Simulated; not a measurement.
# Ge2ZnP2F2, r2SCAN0: a self-consistent calculation at fixed positions

Program: an electronic-structure code (development build), plane waves with its own PAW datasets. The cell is a crystal's, with a point defect. It was generated, and needn't be a real material.

## Input

Lengths are in Å, energies in eV and positions fractional. Keys for the starting density, mixing and convergence are left out.

```yaml
crystal:
  lattice:
    - [3.663392, -0.005, -0.098872]
    - [-0.005, 3.59654, 0.055089]
    - [-0.224976, 0.125352, 8.34061]
  atoms:
    - { symbol: Ge, position: [0.23773, 0.223153, 0.341866] }
    - { symbol: Ge, position: [0.741572, 0.790318, 0.661881] }
    - { symbol: Zn, position: [0.801731, 0.252624, 0.999145] }
    - { symbol: P, position: [0.787998, 0.758434, 0.13797] }
    - { symbol: P, position: [0.272652, 0.283113, 0.835335] }
    - { symbol: F, position: [0.277091, 0.761609, 0.519169] }
    - { symbol: F, position: [0.724506, 0.252646, 0.525954] }
kpoints:
  mp_grid: { grid: [3, 3, 1], shift: [0, 0, 0] }
magnetization:
  spin_polarized: false
scf:
  occupations: { method: fermi_dirac }
hamiltonian:
  pseudopotentials: { kind: paw }
  xc: r2scan0
basis:
  ecutwfc: 500
```

## Result

The hybrid ran on the mesh above. Its free energy and density were then corrected to a 5×5×2 mesh, by adding the change that an r2SCAN run showed between the two meshes.

- Free energy: -15060.5148 eV per cell, -2151.5021 eV per atom (its zero depends on the PAW datasets)
- Valence electrons: 64
- k-points at the start of the run: 5
- Spin: not polarised

Electrons near each atom are the smooth valence density's integral over a sphere (radii in Å: Ge 1.40, Zn 1.40, P 1.39, F 0.96). The spheres may overlap, only waves up to 11 Å⁻¹ are summed, and the values aren't ionic charges.

| Atom | Electrons |
|---|---|
| Ge 1 | 12.34 |
| Ge 2 | 12.68 |
| Zn 3 | 12.08 |
| P 4 | 4.63 |
| P 5 | 4.42 |
| F 6 | 6.79 |
| F 7 | 6.79 |

Long-wave Fourier components of the smooth valence density, as its integral over the cell times exp(-iG·r), in electrons:

| h k l | d, Å | Re | Im |
|---|---|---|---|
| 0 0 1 | 8.329 | -10.9 | 2.58 |
| 0 0 2 | 4.164 | 10.0 | -3.44 |
| 1 0 0 | 3.659 | 1.56 | 8.77 |
| 0 1 0 | 3.595 | 4.11 | -9.37 |
| 1 0 -1 | 3.419 | 18.6 | 11.2 |
| 0 1 1 | 3.338 | -15.6 | -8.04 |
| 1 0 1 | 3.286 | -9.03 | 6.98 |
| 0 1 -1 | 3.265 | 10.0 | -8.54 |
| 1 0 -2 | 2.825 | -18.8 | 6.61 |
| 0 0 3 | 2.776 | 14.1 | 3.03 |
| 0 1 2 | 2.763 | 16.9 | -8.97 |
| 0 1 -2 | 2.682 | -19.2 | -6.77 |
| 1 0 2 | 2.678 | 19.6 | 8.38 |
| 1 -1 0 | 2.567 | 2.00 | 3.62 |

This state isn't known to be the ground state.
